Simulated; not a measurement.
# MnV2O6, LDA +U: a self-consistent calculation at fixed positions

Program: an electronic-structure code (development build), plane waves with its own PAW datasets. The cell matches entry 2002874 of the Crystallography Open Database, at 1.008 times its volume per atom.

## Input

Lengths are in Å, energies in eV and positions fractional. Keys for the starting density, mixing and convergence are left out.

```yaml
crystal:
  lattice:
    - [4.65711709, 1.77230153, 0.0]
    - [4.65711709, -1.77230153, 0.0]
    - [2.61042217, 0.0, -6.2588064]
  atoms:
    - { symbol: Mn, position: [0.0, 0.0, 0.0] }
    - { symbol: V, position: [0.8094, 0.8094, 0.6476] }
    - { symbol: V, position: [0.1906, 0.1906, 0.3524] }
    - { symbol: O, position: [0.657, 0.657, 0.8841] }
    - { symbol: O, position: [0.343, 0.343, 0.1159] }
    - { symbol: O, position: [0.9656, 0.9656, 0.7116] }
    - { symbol: O, position: [0.0344, 0.0344, 0.2884] }
    - { symbol: O, position: [0.6939, 0.6939, 0.436] }
    - { symbol: O, position: [0.3061, 0.3061, 0.564] }
kpoints:
  mp_grid: { grid: [6, 6, 3], shift: [0.5, 0.5, 0.5] }
magnetization:
  spin_polarized: true
scf:
  occupations: { method: fermi_dirac }
hamiltonian:
  pseudopotentials: { kind: paw }
  xc: lda
  hubbard:
    projectors: all-electron-ortho-atomic
    sites:
      - { species: Mn, l: d, u_eff: 3.87 }
      - { species: V, l: d, u_eff: 6.13 }
basis:
  ecutwfc: 420
```

## Result

- Free energy: -12883.3885 eV per cell, -1431.4876 eV per atom (its zero depends on the PAW datasets)
- Energy extrapolated to zero smearing: -12883.3884 eV per cell
- Valence electrons: 77
- k-points at the start of the run: 33
- Spin: collinear
- Total spin moment of the cell: about 5.0 μB

Electrons near each atom are the smooth valence density's integral over a sphere (radii in Å: Mn 1.40, V 1.40, O 0.95). The spheres may overlap, only waves up to 11 Å⁻¹ are summed, and the values aren't ionic charges. The spin moments are the program's own, from other spheres that don't overlap.

| Atom | Electrons | Spin moment, μB |
|---|---|---|
| Mn 1 | 14.03 | 4.10 |
| V 2 | 14.28 | 0.18 |
| V 3 | 14.28 | 0.18 |
| O 4 | 5.70 | -0.04 |
| O 5 | 5.70 | -0.04 |
| O 6 | 5.71 | -0.04 |
| O 7 | 5.71 | -0.04 |
| O 8 | 5.76 | -0.03 |
| O 9 | 5.76 | -0.03 |

Long-wave Fourier components of the smooth valence density, as its integral over the cell times exp(-iG·r), in electrons:

| h k l | d, Å | Re | Im |
|---|---|---|---|
| 0 0 1 | 6.259 | -4.80 | 0.00 |
| 1 1 1 | 4.426 | 11.6 | 0.00 |
| 1 1 0 | 4.298 | -5.00 | 0.00 |
| 0 1 0 | 3.277 | 17.7 | 0.00 |
| 1 0 0 | 3.277 | 17.7 | 0.00 |
| 1 1 2 | 3.178 | 26.8 | 0.00 |
| 0 0 2 | 3.129 | 5.03 | 0.00 |
| 0 1 1 | 3.096 | -12.0 | 0.00 |
| 1 0 1 | 3.096 | -12.0 | 0.00 |
| 1 1 -1 | 3.039 | 28.5 | 0.00 |
| 0 1 -1 | 2.743 | 18.4 | 0.00 |
| 1 0 -1 | 2.743 | 18.4 | 0.00 |
| 0 1 2 | 2.450 | 0.33 | 0.00 |
| 1 0 2 | 2.450 | 0.33 | 0.00 |

This state isn't known to be the ground state.
